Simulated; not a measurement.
# Ga4Se4, Hartree-Fock: a self-consistent calculation at fixed positions

Program: an electronic-structure code (development build), plane waves with its own PAW datasets. The cell is strained, with displaced atoms. It was generated, and needn't be a real material.

## Input

Lengths are in Å, energies in eV and positions fractional. Keys for the starting density, mixing and convergence are left out.

```yaml
crystal:
  lattice:
    - [3.545343, -0.036394, -0.030934]
    - [-1.80419, 3.228045, -0.026592]
    - [-0.131599, -0.206606, 15.718174]
  atoms:
    - { symbol: Ga, position: [0.280867, 0.713483, 0.196464] }
    - { symbol: Ga, position: [0.636185, 0.303377, 0.668176] }
    - { symbol: Ga, position: [0.337697, 0.654181, 0.313276] }
    - { symbol: Ga, position: [0.647568, 0.320134, 0.82746] }
    - { symbol: Se, position: [0.342766, 0.719983, 0.607142] }
    - { symbol: Se, position: [0.634349, 0.366911, 0.102151] }
    - { symbol: Se, position: [0.288634, 0.595421, 0.90989] }
    - { symbol: Se, position: [0.672119, 0.305955, 0.396278] }
kpoints:
  mp_grid: { grid: [4, 3, 1], shift: [0, 0, 0] }
magnetization:
  spin_polarized: false
scf:
  occupations: { method: fermi_dirac }
hamiltonian:
  pseudopotentials: { kind: paw }
  xc: hf
basis:
  ecutwfc: 420
```

## Result

The hybrid ran on the mesh above. Its free energy and density were then corrected to a 6×6×2 mesh, by adding the change that a PBE run showed between the two meshes.

- Free energy: -36698.3428 eV per cell, -4587.2929 eV per atom (its zero depends on the PAW datasets)
- Valence electrons: 116
- k-points at the start of the run: 7
- Spin: not polarised

Electrons near each atom are the smooth valence density's integral over a sphere (radii in Å: Ga 1.40, Se 1.40). The spheres may overlap, only waves up to 11 Å⁻¹ are summed, and the values aren't ionic charges.

| Atom | Electrons |
|---|---|
| Ga 1 | 12.57 |
| Ga 2 | 12.48 |
| Ga 3 | 12.70 |
| Ga 4 | 12.11 |
| Se 5 | 15.45 |
| Se 6 | 15.06 |
| Se 7 | 15.20 |
| Se 8 | 15.16 |

Long-wave Fourier components of the smooth valence density, as its integral over the cell times exp(-iG·r), in electrons:

| h k l | d, Å | Re | Im |
|---|---|---|---|
| 0 0 1 | 15.712 | 0.08 | -2.13 |
| 0 0 2 | 7.856 | -13.0 | -0.19 |
| 0 0 3 | 5.237 | 5.52 | 8.81 |
| 0 0 4 | 3.928 | -47.1 | 3.10 |
| 0 1 0 | 3.208 | -37.9 | -1.95 |
| 0 1 -1 | 3.160 | -17.1 | -2.50 |
| 0 0 5 | 3.143 | 1.80 | -6.89 |
| 1 -1 0 | 3.130 | -42.1 | -5.07 |
| 0 1 1 | 3.127 | 0.86 | -0.01 |
| 1 0 0 | 3.076 | -39.8 | -4.58 |
| 1 -1 -1 | 3.071 | 3.37 | -3.09 |
| 1 -1 1 | 3.068 | 10.3 | 0.38 |
| 1 0 -1 | 3.035 | 8.29 | -1.19 |
| 1 0 1 | 3.003 | -3.38 | -4.55 |

This state isn't known to be the ground state.
